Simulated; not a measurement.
# LaSnHSi, PBE: a self-consistent calculation at fixed positions

Program: an electronic-structure code (development build), plane waves with its own PAW datasets. The cell is a known structure type with other elements put in, then strained and with its atoms displaced. It was generated, and needn't be a real material.

## Input

Lengths are in Å, energies in eV and positions fractional. Keys for the starting density, mixing and convergence are left out.

```yaml
crystal:
  lattice:
    - [2.036761, 3.62518, -0.017639]
    - [-2.099935, 3.661654, 0.003481]
    - [-0.025228, -0.009764, 5.001711]
  atoms:
    - { symbol: La, position: [0.967617, 0.999463, 0.985858] }
    - { symbol: Sn, position: [0.678185, 0.650043, 0.533834] }
    - { symbol: H, position: [0.651689, 0.681952, 0.908328] }
    - { symbol: Si, position: [0.242823, 0.426766, 0.458581] }
kpoints:
  mp_grid: { grid: [5, 5, 4], shift: [0.0, 0.5, 0.5] }
magnetization:
  spin_polarized: false
scf:
  occupations: { method: fermi_dirac }
  lower_state_search: "off"
hamiltonian:
  pseudopotentials: { kind: paw }
  xc: pbe
basis:
  ecutwfc: 420
```

## Result

- Free energy: -12924.6335 eV per cell, -3231.1584 eV per atom (its zero depends on the PAW datasets)
- Energy extrapolated to zero smearing: -12924.6055 eV per cell
- Valence electrons: 30
- k-points at the start of the run: 50
- Spin: not polarised

Electrons near each atom are the smooth valence density's integral over a sphere (radii in Å: La 1.40, Sn 1.40, H 0.66, Si 1.40). The spheres may overlap, only waves up to 11 Å⁻¹ are summed, and the values aren't ionic charges.

| Atom | Electrons |
|---|---|
| La 1 | 8.26 |
| Sn 2 | 12.83 |
| H 3 | 0.69 |
| Si 4 | 3.86 |

Long-wave Fourier components of the smooth valence density, as its integral over the cell times exp(-iG·r), in electrons:

| h k l | d, Å | Re | Im |
|---|---|---|---|
| 0 0 1 | 5.002 | -5.44 | 2.80 |
| 1 1 0 | 3.643 | -0.52 | -6.37 |
| 0 1 0 | 3.624 | -2.14 | 7.63 |
| 1 0 0 | 3.570 | 0.69 | 8.39 |
| 1 1 -1 | 2.950 | 5.69 | 6.82 |
| 0 1 1 | 2.945 | 7.31 | -5.89 |
| 1 1 1 | 2.939 | 9.58 | 5.82 |
| 0 1 -1 | 2.925 | 10.8 | -4.79 |
| 1 0 -1 | 2.921 | 8.80 | -4.19 |
| 1 0 1 | 2.891 | 4.43 | -5.38 |
| 0 0 2 | 2.501 | 9.65 | -1.58 |
| 1 2 0 | 2.111 | 7.85 | 0.99 |
| 2 1 0 | 2.079 | 7.51 | 0.54 |
| 1 -1 0 | 2.068 | 7.42 | -0.46 |

This state isn't known to be the ground state.
